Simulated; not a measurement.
# BiNaP6, PBE with spin-orbit coupling: a self-consistent calculation at fixed positions

Program: an electronic-structure code (development build), plane waves with its own PAW datasets. The cell is a known structure type with other elements put in, at an estimated volume. It was generated, and needn't be a real material.

## Input

Lengths are in Å, energies in eV and positions fractional. Keys for the starting density, mixing and convergence are left out.

```yaml
crystal:
  lattice:
    - [5.976539, 0.0, 0.0]
    - [-2.988269, 5.175838, 0.0]
    - [0.0, -3.450555, 5.523303]
  atoms:
    - { symbol: Bi, position: [0.0, 0.0, 0.0] }
    - { symbol: Na, position: [0.5, 0.0, 0.5] }
    - { symbol: P, position: [0.399, 0.214, 0.24] }
    - { symbol: P, position: [0.026, 0.425, 0.24] }
    - { symbol: P, position: [0.815, 0.841, 0.24] }
    - { symbol: P, position: [0.601, 0.786, 0.76] }
    - { symbol: P, position: [0.974, 0.575, 0.76] }
    - { symbol: P, position: [0.185, 0.159, 0.76] }
kpoints:
  mp_grid: { grid: [4, 4, 3], shift: [0.0, 0.0, 0.5] }
magnetization:
  noncollinear: true
  spin_orbit: true
scf:
  occupations: { method: fermi_dirac }
hamiltonian:
  pseudopotentials: { kind: paw_fr }
  xc: pbe
basis:
  ecutwfc: 420
```

## Result

- Free energy: -18441.0724 eV per cell, -2305.1340 eV per atom (its zero depends on the PAW datasets)
- Energy extrapolated to zero smearing: -18440.9756 eV per cell
- Valence electrons: 54
- k-points at the start of the run: 26
- Spin: spinor wavefunctions, with every site's spin moment under 0.01 μB

Electrons near each atom are the smooth valence density's integral over a sphere (radii in Å: Bi 1.40, Na 1.40, P 1.39). The spheres may overlap, only waves up to 11 Å⁻¹ are summed, and the values aren't ionic charges.

| Atom | Electrons |
|---|---|
| Bi 1 | 14.32 |
| Na 2 | 8.43 |
| P 3 | 4.42 |
| P 4 | 4.42 |
| P 5 | 4.42 |
| P 6 | 4.42 |
| P 7 | 4.42 |
| P 8 | 4.42 |

Long-wave Fourier components of the smooth valence density, as its integral over the cell times exp(-iG·r), in electrons:

| h k l | d, Å | Re | Im |
|---|---|---|---|
| 0 0 1 | 5.523 | 5.42 | 0.00 |
| 1 0 0 | 4.940 | 7.51 | 0.00 |
| 0 1 -1 | 4.940 | 7.50 | 0.00 |
| 1 -1 0 | 4.940 | 7.52 | 0.00 |
| 1 0 -1 | 4.390 | 17.5 | 0.00 |
| 0 1 0 | 4.390 | 17.5 | 0.00 |
| 1 -1 1 | 4.390 | 17.4 | 0.00 |
| 0 1 -2 | 3.234 | 16.0 | 0.00 |
| 1 0 1 | 3.234 | 16.0 | 0.00 |
| 1 -1 -1 | 3.234 | 16.0 | 0.00 |
| 1 1 -1 | 2.988 | 9.95 | 0.00 |
| 1 -2 1 | 2.988 | 9.95 | 0.00 |
| 2 -1 0 | 2.988 | 9.96 | 0.00 |
| 0 1 1 | 2.791 | -1.03 | 0.00 |

This state isn't known to be the ground state.
